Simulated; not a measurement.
# HfCo2Sn, LDA: a self-consistent calculation at fixed positions

Program: an electronic-structure code (development build), plane waves with its own PAW datasets. The cell is strained, with displaced atoms. It was generated, and needn't be a real material.

## Input

Lengths are in Å, energies in eV and positions fractional. Keys for the starting density, mixing and convergence are left out.

```yaml
crystal:
  lattice:
    - [-0.000728, 3.295122, 3.169735]
    - [3.226629, 0.01107, 3.157937]
    - [3.221952, 3.278647, 0.015747]
  atoms:
    - { symbol: Hf, position: [0.002319, 0.028952, 0.9958] }
    - { symbol: Co, position: [0.238462, 0.238284, 0.267217] }
    - { symbol: Co, position: [0.719278, 0.787638, 0.772837] }
    - { symbol: Sn, position: [0.499066, 0.49122, 0.483169] }
kpoints:
  mp_grid: { grid: [5, 5, 5], shift: [0.0, 0.0, 0.0] }
magnetization:
  spin_polarized: false
scf:
  occupations: { method: fermi_dirac }
  lower_state_search: "off"
hamiltonian:
  pseudopotentials: { kind: paw }
  xc: lda
basis:
  ecutwfc: 420
```

## Result

- Free energy: -31482.6875 eV per cell, -7870.6719 eV per atom (its zero depends on the PAW datasets)
- Energy extrapolated to zero smearing: -31482.6057 eV per cell
- Valence electrons: 74
- k-points at the start of the run: 63
- Spin: not polarised

Electrons near each atom are the smooth valence density's integral over a sphere (radii in Å: Hf 1.40, Co 1.39, Sn 1.40). The spheres may overlap, only waves up to 11 Å⁻¹ are summed, and the values aren't ionic charges.

| Atom | Electrons |
|---|---|
| Hf 1 | 24.00 |
| Co 2 | 16.62 |
| Co 3 | 16.64 |
| Sn 4 | 12.43 |

Long-wave Fourier components of the smooth valence density, as the integral over the cell of the density times exp(-iG·r), in electrons:

| h k l | d, Å | Re | Im |
|---|---|---|---|
| 1 0 0 | 3.728 | 8.37 | -0.58 |
| 1 1 1 | 3.728 | 6.76 | -4.70 |
| 0 1 0 | 3.710 | 14.0 | -4.44 |
| 0 0 1 | 3.703 | 10.6 | -0.54 |
| 1 0 1 | 3.281 | 0.70 | 1.02 |
| 0 1 1 | 3.225 | 1.24 | 3.91 |
| 1 1 0 | 3.156 | 0.28 | -4.35 |
| 1 -1 0 | 2.302 | 40.5 | 6.49 |
| 1 1 2 | 2.298 | 40.6 | -4.57 |
| 2 1 1 | 2.284 | 40.9 | -0.26 |
| 0 1 -1 | 2.265 | 40.6 | -2.23 |
| 1 2 1 | 2.257 | 38.9 | -6.58 |
| 1 0 -1 | 2.254 | 40.1 | 4.23 |
| 2 0 1 | 1.974 | 8.77 | -0.35 |

This state isn't known to be the ground state. Spin polarisation was switched off, and a magnetic state may lie much lower.
